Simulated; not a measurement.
# Pb5Br6S2, r2SCAN: a self-consistent calculation at fixed positions

Program: an electronic-structure code (development build), plane waves with its own PAW datasets. The cell is a slab in vacuum. It was generated, and needn't be a real material.

## Input

Lengths are in Å, energies in eV and positions fractional. Keys for the starting density, mixing and convergence are left out.

```yaml
crystal:
  lattice:
    - [4.242446, 0.0, 0.0]
    - [-1.958629, 6.997085, 0.0]
    - [0.0, 0.0, 22.854365]
  atoms:
    - { symbol: Pb, position: [0.252396, 0.305295, 0.586656] }
    - { symbol: Br, position: [0.456118, 0.960717, 0.550711] }
    - { symbol: Br, position: [0.598714, 0.279936, 0.025909] }
    - { symbol: Br, position: [0.259022, 0.497436, 0.461405] }
    - { symbol: Br, position: [0.899889, 0.803192, 0.113868] }
    - { symbol: Pb, position: [0.195876, 0.424661, 0.296096] }
    - { symbol: Pb, position: [0.925991, 0.877001, 0.266421] }
    - { symbol: Pb, position: [0.250071, 0.483922, 0.135498] }
    - { symbol: Pb, position: [0.937033, 0.807798, 0.452517] }
    - { symbol: S, position: [0.387229, 0.709869, 0.231211] }
    - { symbol: S, position: [0.88636, 0.622825, 0.341662] }
    - { symbol: Br, position: [0.471773, 0.037174, 0.371281] }
    - { symbol: Br, position: [0.57897, 0.25283, 0.202239] }
kpoints:
  mp_grid: { grid: [5, 3, 1], shift: [0.5, 0.0, 0.0] }
magnetization:
  spin_polarized: false
scf:
  occupations: { method: gaussian, width: 0.0888 }
  lower_state_search: "off"
hamiltonian:
  pseudopotentials: { kind: paw }
  xc: r2scan
basis:
  ecutwfc: 500
```

## Result

- Free energy: -78179.4957 eV per cell, -6013.8074 eV per atom (its zero depends on the PAW datasets)
- Energy extrapolated to zero smearing: -78179.4680 eV per cell
- Valence electrons: 124
- k-points at the start of the run: 8
- Spin: not polarised

Electrons near each atom are the smooth valence density's integral over a sphere (radii in Å: Pb 1.40, Br 1.40, S 1.32). The spheres may overlap, only waves up to 11 Å⁻¹ are summed, and the values aren't ionic charges.

| Atom | Electrons |
|---|---|
| Pb 1 | 11.75 |
| Br 2 | 6.04 |
| Br 3 | 5.88 |
| Br 4 | 6.03 |
| Br 5 | 6.01 |
| Pb 6 | 12.04 |
| Pb 7 | 12.07 |
| Pb 8 | 11.79 |
| Pb 9 | 11.78 |
| S 10 | 5.55 |
| S 11 | 5.48 |
| Br 12 | 6.06 |
| Br 13 | 6.09 |

Long-wave Fourier components of the smooth valence density, as its integral over the cell times exp(-iG·r), in electrons:

| h k l | d, Å | Re | Im |
|---|---|---|---|
| 0 0 1 | 22.854 | -27.6 | -61.9 |
| 0 0 2 | 11.427 | -3.75 | -10.0 |
| 0 0 3 | 7.618 | -6.68 | 12.4 |
| 0 1 0 | 6.997 | -12.4 | 4.09 |
| 0 1 1 | 6.691 | 7.06 | 3.52 |
| 0 1 -1 | 6.691 | -22.4 | -15.7 |
| 0 1 2 | 5.967 | -10.2 | 3.95 |
| 0 1 -2 | 5.967 | 19.6 | -12.5 |
| 0 0 4 | 5.714 | 3.08 | -13.3 |
| 0 1 3 | 5.153 | 14.4 | -7.51 |
| 0 1 -3 | 5.153 | -11.3 | -13.7 |
| 0 0 5 | 4.571 | -4.65 | -3.98 |
| 0 1 4 | 4.426 | -4.58 | 9.66 |
| 0 1 -4 | 4.426 | 22.2 | 5.84 |

This state isn't known to be the ground state.
